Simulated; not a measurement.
# SSe3In4, r2SCAN: a self-consistent calculation at fixed positions

Program: an electronic-structure code (development build), plane waves with its own PAW datasets. The cell is a crystal's, with a point defect. It was generated, and needn't be a real material.

## Input

Lengths are in Å, energies in eV and positions fractional. Keys for the starting density, mixing and convergence are left out.

```yaml
crystal:
  lattice:
    - [5.94377, 3.609669, 0.002117]
    - [-1.831515, 3.350308, -0.062136]
    - [-0.007084, -2.389017, 8.135117]
  atoms:
    - { symbol: S, position: [0.320351, 0.956528, 0.820142] }
    - { symbol: Se, position: [0.844214, 0.426174, 0.833562] }
    - { symbol: Se, position: [0.434352, 0.258338, 0.514501] }
    - { symbol: Se, position: [0.879356, 0.729154, 0.485956] }
    - { symbol: In, position: [0.060528, 0.031642, 0.988335] }
    - { symbol: In, position: [0.442336, 0.574837, 0.005153] }
    - { symbol: In, position: [0.068542, 0.140687, 0.345836] }
    - { symbol: In, position: [0.53144, 0.674675, 0.348657] }
kpoints:
  mp_grid: { grid: [3, 5, 3], shift: [0.0, 0.0, 0.0] }
magnetization:
  spin_polarized: false
scf:
  occupations: { method: fermi_dirac }
  lower_state_search: "off"
hamiltonian:
  pseudopotentials: { kind: paw }
  xc: r2scan
basis:
  ecutwfc: 500
```

## Result

- Free energy: -39791.1081 eV per cell, -4973.8885 eV per atom (its zero depends on the PAW datasets)
- Energy extrapolated to zero smearing: -39791.1076 eV per cell
- Valence electrons: 106
- k-points at the start of the run: 23
- Spin: not polarised

Electrons near each atom are the smooth valence density's integral over a sphere (radii in Å: S 1.32, Se 1.40, In 1.40). The spheres may overlap, only waves up to 11 Å⁻¹ are summed, and the values aren't ionic charges.

| Atom | Electrons |
|---|---|
| S 1 | 5.38 |
| Se 2 | 14.98 |
| Se 3 | 15.16 |
| Se 4 | 15.08 |
| In 5 | 11.54 |
| In 6 | 11.43 |
| In 7 | 11.41 |
| In 8 | 11.64 |

Long-wave Fourier components of the smooth valence density, as its integral over the cell times exp(-iG·r), in electrons:

| h k l | d, Å | Re | Im |
|---|---|---|---|
| 0 0 1 | 8.101 | -10.1 | -0.87 |
| 1 0 0 | 6.879 | 2.44 | 1.07 |
| 1 0 -1 | 5.647 | 13.1 | -11.0 |
| 1 0 1 | 4.915 | -0.56 | -1.64 |
| 0 0 2 | 4.051 | 28.3 | 32.2 |
| 0 1 -1 | 3.739 | -9.02 | 6.13 |
| 1 0 -2 | 3.725 | 1.87 | -14.5 |
| 0 1 0 | 3.685 | -7.47 | -1.36 |
| 2 0 0 | 3.439 | 27.8 | 24.2 |
| 1 1 -1 | 3.389 | 25.3 | -17.1 |
| 2 0 -1 | 3.338 | 11.4 | 6.81 |
| 1 0 2 | 3.295 | -11.3 | 4.02 |
| 1 1 0 | 3.258 | 4.00 | -17.4 |
| 1 -1 0 | 3.238 | 25.5 | -13.2 |

This state isn't known to be the ground state.
